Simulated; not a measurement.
# Si2Ca6H4, RPBE: a self-consistent calculation at fixed positions

Program: an electronic-structure code (development build), plane waves with its own PAW datasets. The cell is a known structure type with other elements put in, then strained and with its atoms displaced. It was generated, and needn't be a real material.

## Input

Lengths are in Å, energies in eV and positions fractional. Keys for the starting density, mixing and convergence are left out.

```yaml
crystal:
  lattice:
    - [4.295668, 5.46969, -0.103357]
    - [4.138011, -5.34685, 0.144496]
    - [-0.024191, 0.113556, -4.969585]
  atoms:
    - { symbol: Si, position: [0.696033, 0.293516, 0.723067] }
    - { symbol: Si, position: [0.298832, 0.712433, 0.267985] }
    - { symbol: Ca, position: [0.107865, 0.874241, 0.75626] }
    - { symbol: Ca, position: [0.880217, 0.097442, 0.240122] }
    - { symbol: Ca, position: [0.569339, 0.815577, 0.747037] }
    - { symbol: Ca, position: [0.428372, 0.195313, 0.233511] }
    - { symbol: Ca, position: [0.803044, 0.581898, 0.259097] }
    - { symbol: Ca, position: [0.172008, 0.404564, 0.790431] }
    - { symbol: H, position: [0.14322, 0.125367, 0.011642] }
    - { symbol: H, position: [0.85689, 0.881715, 0.484641] }
    - { symbol: H, position: [0.854539, 0.827653, 0.035728] }
    - { symbol: H, position: [0.134241, 0.144864, 0.523822] }
kpoints:
  mp_grid: { grid: [3, 3, 4], shift: [0.0, 0.0, 0.0] }
magnetization:
  spin_polarized: false
scf:
  occupations: { method: gaussian, width: 0.2679 }
  lower_state_search: "off"
hamiltonian:
  pseudopotentials: { kind: paw }
  xc: rpbe
basis:
  ecutwfc: 420
```

## Result

- Free energy: -12273.1192 eV per cell, -1022.7599 eV per atom (its zero depends on the PAW datasets)
- Energy extrapolated to zero smearing: -12273.1133 eV per cell
- Valence electrons: 72
- k-points at the start of the run: 19
- Spin: not polarised

Electrons near each atom are the smooth valence density's integral over a sphere (radii in Å: Si 1.40, Ca 1.40, H 0.66). The spheres may overlap, only waves up to 11 Å⁻¹ are summed, and the values aren't ionic charges.

| Atom | Electrons |
|---|---|
| Si 1 | 3.13 |
| Si 2 | 3.11 |
| Ca 3 | 8.58 |
| Ca 4 | 8.65 |
| Ca 5 | 8.45 |
| Ca 6 | 8.46 |
| Ca 7 | 8.52 |
| Ca 8 | 8.48 |
| H 9 | 0.73 |
| H 10 | 0.72 |
| H 11 | 0.73 |
| H 12 | 0.70 |

Long-wave Fourier components of the smooth valence density, as its integral over the cell times exp(-iG·r), in electrons:

| h k l | d, Å | Re | Im |
|---|---|---|---|
| 1 0 0 | 6.744 | 4.71 | 0.93 |
| 0 1 0 | 6.554 | 5.68 | 0.42 |
| 1 -1 0 | 5.402 | 4.79 | -0.23 |
| 0 0 1 | 4.965 | 2.10 | -0.46 |
| 1 1 0 | 4.215 | -3.97 | 0.58 |
| 1 0 1 | 4.037 | 12.6 | -1.33 |
| 0 1 -1 | 4.029 | 9.64 | -1.56 |
| 1 0 -1 | 3.961 | -10.9 | -3.21 |
| 0 1 1 | 3.890 | -10.4 | -1.65 |
| 1 -1 1 | 3.743 | -10.1 | -0.87 |
| 1 -1 -1 | 3.575 | 11.4 | 2.72 |
| 2 0 0 | 3.372 | -1.94 | -1.14 |
| 2 -1 0 | 3.348 | 3.81 | 1.26 |
| 1 -2 0 | 3.277 | 1.67 | 1.85 |

This state isn't known to be the ground state.
